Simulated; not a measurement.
# SmCd, PBE: a self-consistent calculation at fixed positions

Program: an electronic-structure code (development build), plane waves with its own PAW datasets. The cell is a known structure type with other elements put in, then strained and with its atoms displaced. It was generated, and needn't be a real material.

## Input

Lengths are in Å, energies in eV and positions fractional. Keys for the starting density, mixing and convergence are left out.

```yaml
crystal:
  lattice:
    - [3.680786, -0.000731, 0.048512]
    - [-0.000731, 3.778429, 0.019401]
    - [0.048512, 0.019401, 3.784503]
  atoms:
    - { symbol: Sm, position: [0.443031, 0.50943, 0.418326] }
    - { symbol: Cd, position: [0.974306, 0.996835, 0.029027] }
kpoints:
  mp_grid: { grid: [5, 5, 5], shift: [0.0, 0.5, 0.5] }
magnetization:
  spin_polarized: false
scf:
  occupations: { method: fermi_dirac }
  lower_state_search: "off"
hamiltonian:
  pseudopotentials: { kind: paw }
  xc: pbe
basis:
  ecutwfc: 420
```

## Result

- Free energy: -16494.8029 eV per cell, -8247.4015 eV per atom (its zero depends on the PAW datasets)
- Energy extrapolated to zero smearing: -16494.4048 eV per cell
- Valence electrons: 36
- k-points at the start of the run: 63
- Spin: not polarised

Electrons near each atom are the smooth valence density's integral over a sphere (radii in Å: Sm 1.40, Cd 1.40). The spheres may overlap, only waves up to 11 Å⁻¹ are summed, and the values aren't ionic charges.

| Atom | Electrons |
|---|---|
| Sm 1 | 13.75 |
| Cd 2 | 18.89 |

Long-wave Fourier components of the smooth valence density, as its integral over the cell times exp(-iG·r), in electrons:

| h k l | d, Å | Re | Im |
|---|---|---|---|
| 0 0 1 | 3.783 | 6.02 | -7.98 |
| 0 1 0 | 3.778 | 4.92 | 0.93 |
| 1 0 0 | 3.680 | 5.38 | -1.17 |
| 0 1 1 | 2.687 | 19.1 | 1.38 |
| 1 0 1 | 2.673 | 17.3 | 5.61 |
| 0 1 -1 | 2.660 | 18.4 | -1.67 |
| 1 -1 0 | 2.637 | 19.0 | 4.79 |
| 1 1 0 | 2.635 | 19.2 | 4.43 |
| 1 0 -1 | 2.604 | 18.7 | 2.91 |
| 1 1 1 | 2.189 | 6.01 | -4.39 |
| 1 -1 1 | 2.175 | 6.51 | -5.21 |
| 1 -1 -1 | 2.152 | 3.61 | 3.74 |
| 1 1 -1 | 2.137 | 3.57 | 4.76 |
| 0 0 2 | 1.892 | 10.3 | 0.89 |

This state isn't known to be the ground state.
